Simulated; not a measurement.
# SnSiSe3, a composed functional: a self-consistent calculation at fixed positions

Program: an electronic-structure code (development build), plane waves with its own PAW datasets. The cell is a known structure type with other elements put in, then strained and with its atoms displaced. It was generated, and needn't be a real material.

## Input

Lengths are in Å, energies in eV and positions fractional. Keys for the starting density, mixing and convergence are left out.

```yaml
crystal:
  lattice:
    - [3.366647, 5.832089, -0.001612]
    - [-3.362315, 5.829587, -0.000889]
    - [-0.000729, -0.001456, 6.795473]
  atoms:
    - { symbol: Sn, position: [0.324945, 0.336067, 0.513384] }
    - { symbol: Si, position: [0.011889, 0.99581, 0.344013] }
    - { symbol: Se, position: [0.015488, 0.658675, 0.220964] }
    - { symbol: Se, position: [0.337988, 0.998049, 0.244138] }
    - { symbol: Se, position: [0.638619, 0.336156, 0.244357] }
kpoints:
  mp_grid: { grid: [3, 3, 3], shift: [0.0, 0.5, 0.0] }
magnetization:
  spin_polarized: false
scf:
  occupations: { method: fermi_dirac, width: 0.0106 }
  lower_state_search: "off"
hamiltonian:
  pseudopotentials: { kind: paw }
  xc: { exchange: r2scan, correlation: pbesol }
basis:
  ecutwfc: 500
```

## Result

- Free energy: -23140.7108 eV per cell, -4628.1422 eV per atom (its zero depends on the PAW datasets)
- Energy extrapolated to zero smearing: -23140.7108 eV per cell
- Valence electrons: 66
- k-points at the start of the run: 14
- Spin: not polarised

Electrons near each atom are the smooth valence density's integral over a sphere (radii in Å: Sn 1.40, Si 1.40, Se 1.40). The spheres may overlap, only waves up to 11 Å⁻¹ are summed, and the values aren't ionic charges.

| Atom | Electrons |
|---|---|
| Sn 1 | 11.95 |
| Si 2 | 3.06 |
| Se 3 | 14.90 |
| Se 4 | 14.95 |
| Se 5 | 14.88 |

Long-wave Fourier components of the smooth valence density, as its integral over the cell times exp(-iG·r), in electrons:

| h k l | d, Å | Re | Im |
|---|---|---|---|
| 0 0 1 | 6.795 | -9.99 | -45.5 |
| 1 1 0 | 5.831 | -3.36 | 12.4 |
| 1 0 0 | 5.830 | -5.16 | -13.1 |
| 0 1 0 | 5.826 | -4.25 | -9.95 |
| 1 1 -1 | 4.426 | 2.16 | -4.41 |
| 1 0 -1 | 4.426 | 7.17 | 8.62 |
| 1 1 1 | 4.424 | 5.03 | -9.38 |
| 1 0 1 | 4.424 | 3.83 | 9.37 |
| 0 1 -1 | 4.423 | 2.64 | 12.0 |
| 0 1 1 | 4.423 | 3.88 | 8.92 |
| 0 0 2 | 3.398 | -26.2 | -5.86 |
| 2 1 0 | 3.367 | -8.42 | 29.5 |
| 1 2 0 | 3.365 | -5.85 | -30.8 |
| 1 -1 0 | 3.365 | -7.11 | -29.6 |

This state isn't known to be the ground state.
